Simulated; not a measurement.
# N2Ti2I2, HSE06: a self-consistent calculation at fixed positions

Program: an electronic-structure code (development build), plane waves with its own PAW datasets. The cell is strained, with displaced atoms. It was generated, and needn't be a real material.

## Input

Lengths are in Å, energies in eV and positions fractional. Keys for the starting density, mixing and convergence are left out.

```yaml
crystal:
  lattice:
    - [3.82643, -0.056208, 0.016295]
    - [-0.050133, 3.392698, -0.070496]
    - [0.037026, -0.179599, 8.707089]
  atoms:
    - { symbol: "N", position: [0.994071, 0.007373, 0.972821] }
    - { symbol: "N", position: [0.502255, 0.495289, 0.035539] }
    - { symbol: Ti, position: [0.998367, 0.506772, 0.067756], spin: 1.0 }
    - { symbol: Ti, position: [0.479816, 0.987474, 0.921996], spin: 1.0 }
    - { symbol: I, position: [0.974623, 0.995941, 0.320301] }
    - { symbol: I, position: [0.506063, 0.498504, 0.678914] }
kpoints:
  mp_grid: { grid: [3, 3, 1], shift: [0, 0, 0] }
magnetization:
  spin_polarized: true
scf:
  occupations: { method: gaussian, width: 0.0165 }
hamiltonian:
  pseudopotentials: { kind: paw }
  xc: hse06
basis:
  ecutwfc: 420
```

## Result

The hybrid ran on the mesh above. Its free energy and density were then corrected to a 5×5×2 mesh, by adding the change that a PBE run showed between the two meshes.

- Free energy: -20807.6190 eV per cell, -3467.9365 eV per atom (its zero depends on the PAW datasets)
- Valence electrons: 68
- k-points at the start of the run: 5
- Spin: collinear
- Total spin moment of the cell: about 0.0 μB

Electrons near each atom are the smooth valence density's integral over a sphere (radii in Å: N 1.02, Ti 1.40, I 1.40). The spheres may overlap, only waves up to 11 Å⁻¹ are summed, and the values aren't ionic charges. The spin moments are the program's own, from other spheres that don't overlap.

| Atom | Electrons | Spin moment, μB |
|---|---|---|
| N 1 | 5.23 | 0.01 |
| N 2 | 5.17 | 0.01 |
| Ti 3 | 12.13 | -0.02 |
| Ti 4 | 11.86 | -0.02 |
| I 5 | 15.19 | 0.04 |
| I 6 | 15.22 | 0.01 |

Long-wave Fourier components of the smooth valence density, as its integral over the cell times exp(-iG·r), in electrons:

| h k l | d, Å | Re | Im |
|---|---|---|---|
| 0 0 1 | 8.701 | 15.7 | 0.33 |
| 0 0 2 | 4.351 | 2.38 | 0.23 |
| 1 0 0 | 3.825 | -0.08 | 1.58 |
| 1 0 1 | 3.511 | 2.18 | -27.6 |
| 1 0 -1 | 3.492 | -1.31 | 24.3 |
| 0 1 0 | 3.389 | -0.02 | 0.86 |
| 0 1 -1 | 3.203 | -0.35 | 11.7 |
| 0 1 1 | 3.115 | 0.04 | -10.5 |
| 0 0 3 | 2.900 | 27.5 | -0.05 |
| 1 0 2 | 2.884 | 0.77 | 5.03 |
| 1 0 -2 | 2.862 | 1.03 | -8.03 |
| 0 1 -2 | 2.729 | -0.16 | -27.2 |
| 0 1 2 | 2.622 | -1.04 | 26.5 |
| 1 -1 0 | 2.574 | 11.0 | 0.23 |

This state isn't known to be the ground state. A hybrid can settle in a wrong state on a partly filled d or f shell, so these values are doubtful.
